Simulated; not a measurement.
# Ru8Sb16, r2SCAN: a self-consistent calculation at fixed positions

Program: an electronic-structure code (development build), plane waves with its own PAW datasets. The cell is strained, with displaced atoms. It was generated, and needn't be a real material.

## Input

Lengths are in Å, energies in eV and positions fractional. Keys for the starting density, mixing and convergence are left out.

```yaml
crystal:
  lattice:
    - [11.781847, -0.004667, 0.002612]
    - [-0.00192, 6.605371, 3.145503]
    - [0.001395, -0.001383, 6.293909]
  atoms:
    - { symbol: Ru, position: [0.009796, 0.996264, 0.977048] }
    - { symbol: Ru, position: [0.996614, 0.019669, 0.523785] }
    - { symbol: Ru, position: [0.500909, 0.013384, 0.986267] }
    - { symbol: Ru, position: [0.507279, 0.001919, 0.519176] }
    - { symbol: Ru, position: [0.255696, 0.490483, 0.021268] }
    - { symbol: Ru, position: [0.260762, 0.511145, 0.48226] }
    - { symbol: Ru, position: [0.766949, 0.516269, 0.992697] }
    - { symbol: Ru, position: [0.740885, 0.519265, 0.496819] }
    - { symbol: Sb, position: [0.083044, 0.361485, 0.329812] }
    - { symbol: Sb, position: [0.087793, 0.360291, 0.81949] }
    - { symbol: Sb, position: [0.598904, 0.357446, 0.321733] }
    - { symbol: Sb, position: [0.606173, 0.36105, 0.817211] }
    - { symbol: Sb, position: [0.409047, 0.634841, 0.188583] }
    - { symbol: Sb, position: [0.420193, 0.625042, 0.656805] }
    - { symbol: Sb, position: [0.915947, 0.626488, 0.189251] }
    - { symbol: Sb, position: [0.925821, 0.640884, 0.668865] }
    - { symbol: Sb, position: [0.351826, 0.139914, 0.2049] }
    - { symbol: Sb, position: [0.338084, 0.169076, 0.673881] }
    - { symbol: Sb, position: [0.843402, 0.152846, 0.183633] }
    - { symbol: Sb, position: [0.839359, 0.14336, 0.658258] }
    - { symbol: Sb, position: [0.178242, 0.850492, 0.298248] }
    - { symbol: Sb, position: [0.160549, 0.833776, 0.829171] }
    - { symbol: Sb, position: [0.670786, 0.860558, 0.325804] }
    - { symbol: Sb, position: [0.650038, 0.84952, 0.839218] }
kpoints:
  mp_grid: { grid: [2, 3, 3], shift: [0.0, 0.5, 0.0] }
magnetization:
  spin_polarized: false
scf:
  occupations: { method: fermi_dirac }
  lower_state_search: "off"
hamiltonian:
  pseudopotentials: { kind: paw }
  xc: r2scan
basis:
  ecutwfc: 500
```

## Result

- Free energy: -151113.3406 eV per cell, -6296.3892 eV per atom (its zero depends on the PAW datasets)
- Energy extrapolated to zero smearing: -151113.2469 eV per cell
- Valence electrons: 368
- k-points at the start of the run: 10
- Spin: not polarised

Electrons near each atom are the smooth valence density's integral over a sphere (radii in Å: Ru 1.40, Sb 1.40). The spheres may overlap, only waves up to 11 Å⁻¹ are summed, and the values aren't ionic charges.

| Atom | Electrons |
|---|---|
| Ru 1 | 15.34 |
| Ru 2 | 15.54 |
| Ru 3 | 15.37 |
| Ru 4 | 15.42 |
| Ru 5 | 15.39 |
| Ru 6 | 15.73 |
| Ru 7 | 15.46 |
| Ru 8 | 15.57 |
| Sb 9 | 13.37 |
| Sb 10 | 13.27 |
| Sb 11 | 13.28 |
| Sb 12 | 13.37 |
| Sb 13 | 13.41 |
| Sb 14 | 13.29 |
| Sb 15 | 13.39 |
| Sb 16 | 13.30 |
| Sb 17 | 13.32 |
| Sb 18 | 13.30 |
| Sb 19 | 13.26 |
| Sb 20 | 13.36 |
| Sb 21 | 13.26 |
| Sb 22 | 13.32 |
| Sb 23 | 13.32 |
| Sb 24 | 13.37 |

Long-wave Fourier components of the smooth valence density, as its integral over the cell times exp(-iG·r), in electrons:

| h k l | d, Å | Re | Im |
|---|---|---|---|
| 1 0 0 | 11.782 | -0.50 | 1.22 |
| 0 1 0 | 6.606 | -7.90 | -1.19 |
| 2 0 0 | 5.891 | 1.54 | 1.10 |
| 1 -1 0 | 5.764 | -2.60 | 1.88 |
| 1 1 0 | 5.760 | -0.94 | 1.61 |
| 0 0 1 | 5.683 | -5.55 | -0.74 |
| 0 1 1 | 5.681 | 3.33 | 10.0 |
| 1 0 1 | 5.120 | -0.40 | 0.46 |
| 1 1 1 | 5.117 | -2.40 | 0.09 |
| 1 0 -1 | 5.117 | 7.17 | -4.23 |
| 1 -1 -1 | 5.117 | -6.79 | -12.2 |
| 2 -1 0 | 4.398 | 45.0 | 0.23 |
| 2 1 0 | 4.395 | 55.1 | -8.98 |
| 2 0 1 | 4.092 | 6.88 | 6.57 |

This state isn't known to be the ground state.
